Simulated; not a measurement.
# HoS2Na, r2SCAN: a self-consistent calculation at fixed positions

Program: an electronic-structure code (development build), plane waves with its own PAW datasets. The cell is strained, with displaced atoms. It was generated, and needn't be a real material.

## Input

Lengths are in Å, energies in eV and positions fractional. Keys for the starting density, mixing and convergence are left out.

```yaml
crystal:
  lattice:
    - [1.901814, 3.49674, 0.042094]
    - [-2.041588, 3.577438, 0.029952]
    - [0.066895, -2.288501, 6.564966]
  atoms:
    - { symbol: Ho, position: [0.030736, 0.000338, 0.008092] }
    - { symbol: S, position: [0.25244, 0.195838, 0.789562] }
    - { symbol: S, position: [0.722996, 0.719147, 0.221226] }
    - { symbol: Na, position: [0.518988, 0.481884, 0.50967] }
kpoints:
  mp_grid: { grid: [5, 5, 3], shift: [0.5, 0.5, 0.5] }
magnetization:
  spin_polarized: false
scf:
  occupations: { method: fermi_dirac }
  lower_state_search: standard
hamiltonian:
  pseudopotentials: { kind: paw }
  xc: r2scan
basis:
  ecutwfc: 500
```

## Result

- Free energy: -14635.6843 eV per cell, -3658.9211 eV per atom (its zero depends on the PAW datasets)
- Energy extrapolated to zero smearing: -14635.5138 eV per cell
- Valence electrons: 42
- k-points at the start of the run: 38
- Spin: not polarised

Electrons near each atom are the smooth valence density's integral over a sphere (radii in Å: Ho 1.40, S 1.32, Na 1.40). The spheres may overlap, only waves up to 11 Å⁻¹ are summed, and the values aren't ionic charges.

| Atom | Electrons |
|---|---|
| Ho 1 | 18.96 |
| S 2 | 5.45 |
| S 3 | 5.43 |
| Na 4 | 8.22 |

Long-wave Fourier components of the smooth valence density, as the integral over the cell of the density times exp(-iG·r), in electrons:

| h k l | d, Å | Re | Im |
|---|---|---|---|
| 0 0 1 | 6.588 | 12.7 | -0.52 |
| 1 1 -1 | 3.467 | 6.32 | -3.02 |
| 0 1 0 | 3.451 | 8.22 | -0.70 |
| 1 1 0 | 3.350 | 15.1 | -5.07 |
| 1 0 0 | 3.345 | 6.67 | -2.00 |
| 0 1 -1 | 3.297 | 15.4 | 0.08 |
| 0 0 2 | 3.294 | 15.4 | -1.91 |
| 1 0 -1 | 3.187 | 14.8 | -3.08 |
| 0 1 1 | 2.863 | 24.4 | 0.80 |
| 1 1 -2 | 2.846 | 23.5 | 1.36 |
| 1 0 1 | 2.813 | 23.4 | -4.06 |
| 1 1 1 | 2.663 | 4.75 | -2.95 |
| 0 1 -2 | 2.616 | 4.16 | -0.93 |
| 1 0 -2 | 2.551 | 4.43 | -1.31 |

This state isn't known to be the ground state. Spin polarisation was switched off, and a magnetic state may lie much lower.
